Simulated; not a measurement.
# B2ErCo2, r2SCAN +U: a self-consistent calculation at fixed positions

Program: an electronic-structure code (development build), plane waves with its own PAW datasets. The cell is strained, with displaced atoms. It was generated, and needn't be a real material.

## Input

Lengths are in Å, energies in eV and positions fractional. Keys for the starting density, mixing and convergence are left out.

```yaml
crystal:
  lattice:
    - [-0.012175, 3.577386, -0.063007]
    - [3.631306, -0.012175, 0.099017]
    - [1.681626, 1.864016, -4.638325]
  atoms:
    - { symbol: B, position: [0.398986, 0.352396, 0.253664] }
    - { symbol: B, position: [0.612533, 0.614272, 0.749688] }
    - { symbol: Er, position: [0.96446, 0.008767, 0.014114], spin: 3.0 }
    - { symbol: Co, position: [0.754505, 0.234212, 0.485819], spin: -3.0 }
    - { symbol: Co, position: [0.264044, 0.764071, 0.507742], spin: 3.0 }
kpoints:
  mp_grid: { grid: [6, 5, 4], shift: [0.0, 0.0, 0.0] }
magnetization:
  spin_polarized: true
scf:
  occupations: { method: fermi_dirac, width: 0.0121 }
hamiltonian:
  pseudopotentials: { kind: paw }
  xc: r2scan
  hubbard:
    projectors: all-electron-ortho-atomic
    sites:
      - { species: Co, l: d, u: 7.49, j: 0.6 }
      - { species: Er, l: f, u: 6.55, j: 0.77 }
basis:
  ecutwfc: 500
```

## Result

- Free energy: -22671.7140 eV per cell, -4534.3428 eV per atom (its zero depends on the PAW datasets)
- Energy extrapolated to zero smearing: -22671.7135 eV per cell
- Valence electrons: 62
- k-points at the start of the run: 62
- Spin: collinear
- Total spin moment of the cell: about 3.1 μB

Electrons near each atom are the smooth valence density's integral over a sphere (radii in Å: B 1.15, Er 1.40, Co 1.39). The spheres may overlap, only waves up to 11 Å⁻¹ are summed, and the values aren't ionic charges. The spin moments are the program's own, from other spheres that don't overlap.

| Atom | Electrons | Spin moment, μB |
|---|---|---|
| B 1 | 2.86 | -0.01 |
| B 2 | 2.77 | 0.00 |
| Er 3 | 19.98 | 3.03 |
| Co 4 | 17.17 | -1.74 |
| Co 5 | 17.15 | 1.75 |

Long-wave Fourier components of the smooth valence density, as its integral over the cell times exp(-iG·r), in electrons:

| h k l | d, Å | Re | Im |
|---|---|---|---|
| 0 0 1 | 4.649 | -11.8 | -2.20 |
| 0 1 0 | 3.443 | 15.9 | -1.12 |
| 1 0 1 | 3.377 | 16.0 | 2.10 |
| 0 1 1 | 3.318 | 8.51 | -2.54 |
| 1 0 0 | 3.299 | 11.6 | 3.54 |
| 1 -1 0 | 2.553 | -8.71 | 4.65 |
| 1 1 1 | 2.540 | -7.86 | 1.86 |
| 0 1 -1 | 2.422 | 13.0 | 0.57 |
| 1 0 2 | 2.383 | 9.71 | 0.54 |
| 0 0 2 | 2.325 | 31.2 | -1.17 |
| 1 0 -1 | 2.303 | 11.2 | 3.59 |
| 1 -1 1 | 2.300 | 32.6 | 1.28 |
| 0 1 2 | 2.295 | 17.2 | -2.32 |
| 1 1 0 | 2.241 | 32.1 | 0.80 |

This state isn't known to be the ground state. An open f shell has many self-consistent states, and a run often ends in a higher one.
